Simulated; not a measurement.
# Ir4Y2, PBE: a self-consistent calculation at fixed positions

Program: an electronic-structure code (development build), plane waves with its own PAW datasets. The cell is a slab in vacuum. It was generated, and needn't be a real material.

## Input

Lengths are in Å, energies in eV and positions fractional. Keys for the starting density, mixing and convergence are left out.

```yaml
crystal:
  lattice:
    - [5.058164, 0.0, 0.0]
    - [2.598677, -4.728635, 0.0]
    - [0.0, 0.0, 19.91702912]
  atoms:
    - { symbol: Ir, position: [0.887648, 0.852481, 0.57175292] }
    - { symbol: Ir, position: [0.747241, 0.715384, 0.459015] }
    - { symbol: Ir, position: [0.386648, 0.866777, 0.57098698] }
    - { symbol: Ir, position: [0.88752, 0.383437, 0.57322952] }
    - { symbol: "Y", position: [0.075328, 0.039879, 0.42677048] }
    - { symbol: "Y", position: [0.416421, 0.384433, 0.48777211] }
kpoints:
  mp_grid: { grid: [4, 4, 1], shift: [0.5, 0.0, 0.0] }
magnetization:
  spin_polarized: false
scf:
  occupations: { method: fermi_dirac }
  lower_state_search: "off"
hamiltonian:
  pseudopotentials: { kind: paw }
  xc: pbe
efield:
  axis: 3
  dipole_correction: true
basis:
  ecutwfc: 420
```

## Result

- Free energy: -55436.3197 eV per cell, -9239.3866 eV per atom (its zero depends on the PAW datasets)
- Energy extrapolated to zero smearing: -55436.2097 eV per cell
- Valence electrons: 90
- k-points at the start of the run: 8
- Spin: not polarised

Electrons near each atom are the smooth valence density's integral over a sphere (radii in Å: Ir 1.40, Y 1.40). The spheres may overlap, only waves up to 11 Å⁻¹ are summed, and the values aren't ionic charges.

| Atom | Electrons |
|---|---|
| Ir 1 | 16.01 |
| Ir 2 | 15.90 |
| Ir 3 | 15.97 |
| Ir 4 | 15.89 |
| Y 5 | 8.82 |
| Y 6 | 8.91 |

Long-wave Fourier components of the smooth valence density, as its integral over the cell times exp(-iG·r), in electrons:

| h k l | d, Å | Re | Im |
|---|---|---|---|
| 0 0 1 | 19.917 | -81.9 | 12.2 |
| 0 0 2 | 9.959 | 60.0 | -20.5 |
| 0 0 3 | 6.639 | -31.2 | 22.6 |
| 0 0 4 | 4.979 | 3.08 | -18.1 |
| 0 1 0 | 4.729 | 5.66 | 18.1 |
| 0 1 1 | 4.601 | -7.05 | -15.6 |
| 0 1 -1 | 4.601 | -1.69 | -17.5 |
| 1 1 0 | 4.487 | -7.94 | -13.9 |
| 1 0 0 | 4.433 | 9.75 | 14.6 |
| 1 1 1 | 4.378 | 11.0 | 11.5 |
| 1 1 -1 | 4.378 | 4.35 | 12.3 |
| 1 0 1 | 4.327 | -10.0 | -11.3 |
| 1 0 -1 | 4.327 | -6.01 | -15.6 |
| 0 1 2 | 4.271 | 5.29 | 10.4 |

This state isn't known to be the ground state.
